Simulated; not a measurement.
# Sc2O4Cu2, r2SCAN: a self-consistent calculation at fixed positions

Program: an electronic-structure code (development build), plane waves with its own PAW datasets. The cell matches entry 1531592 of the Crystallography Open Database, at 0.974 times its volume per atom.

## Input

Lengths are in Å, energies in eV and positions fractional. Keys for the starting density, mixing and convergence are left out.

```yaml
crystal:
  lattice:
    - [3.20833013, 0.0, 0.0]
    - [-1.60416506, 2.77849419, 0.0]
    - [0.0, 0.0, 11.26846034]
  atoms:
    - { symbol: Sc, position: [0.0, 0.0, 0.0] }
    - { symbol: Sc, position: [0.0, 0.0, 0.5] }
    - { symbol: O, position: [0.3333, 0.6667, 0.0894] }
    - { symbol: O, position: [0.6666, 0.3333, 0.5894] }
    - { symbol: O, position: [0.3333, 0.6667, 0.4106] }
    - { symbol: O, position: [0.6667, 0.3334, 0.9106] }
    - { symbol: Cu, position: [0.3333, 0.6667, 0.25] }
    - { symbol: Cu, position: [0.6666, 0.3333, 0.75] }
kpoints:
  mp_grid: { grid: [6, 6, 2], shift: [0.0, 0.0, 0.0] }
magnetization:
  spin_polarized: false
scf:
  occupations: { method: fermi_dirac }
hamiltonian:
  pseudopotentials: { kind: paw }
  xc: r2scan
basis:
  ecutwfc: 500
```

## Result

- Free energy: -19828.3530 eV per cell, -2478.5441 eV per atom (its zero depends on the PAW datasets)
- Energy extrapolated to zero smearing: -19828.3530 eV per cell
- Valence electrons: 84
- k-points at the start of the run: 40
- Spin: not polarised

Electrons near each atom are the smooth valence density's integral over a sphere (radii in Å: Sc 1.40, O 0.95, Cu 1.40). The spheres may overlap, only waves up to 11 Å⁻¹ are summed, and the values aren't ionic charges.

| Atom | Electrons |
|---|---|
| Sc 1 | 9.98 |
| Sc 2 | 9.98 |
| O 3 | 5.83 |
| O 4 | 5.83 |
| O 5 | 5.83 |
| O 6 | 5.83 |
| Cu 7 | 19.12 |
| Cu 8 | 19.12 |

Long-wave Fourier components of the smooth valence density, as its integral over the cell times exp(-iG·r), in electrons:

| h k l | d, Å | Re | Im |
|---|---|---|---|
| 0 0 2 | 5.634 | -7.14 | 0.00 |
| 0 0 4 | 2.817 | 29.5 | 0.00 |
| 1 0 0 | 2.779 | -10.9 | -0.01 |
| 1 -1 0 | 2.779 | -10.9 | -0.01 |
| 0 1 0 | 2.779 | -10.9 | 0.00 |
| 1 0 1 | 2.698 | -31.7 | -0.01 |
| 1 0 -1 | 2.698 | 31.7 | 0.01 |
| 1 -1 1 | 2.698 | 31.7 | 0.01 |
| 1 -1 -1 | 2.698 | -31.7 | -0.01 |
| 0 1 1 | 2.698 | 31.7 | 0.00 |
| 0 1 -1 | 2.698 | -31.7 | 0.00 |
| 1 0 2 | 2.492 | 20.4 | 0.01 |
| 1 0 -2 | 2.492 | 20.4 | 0.00 |
| 1 -1 2 | 2.492 | 20.4 | 0.00 |

This state isn't known to be the ground state.
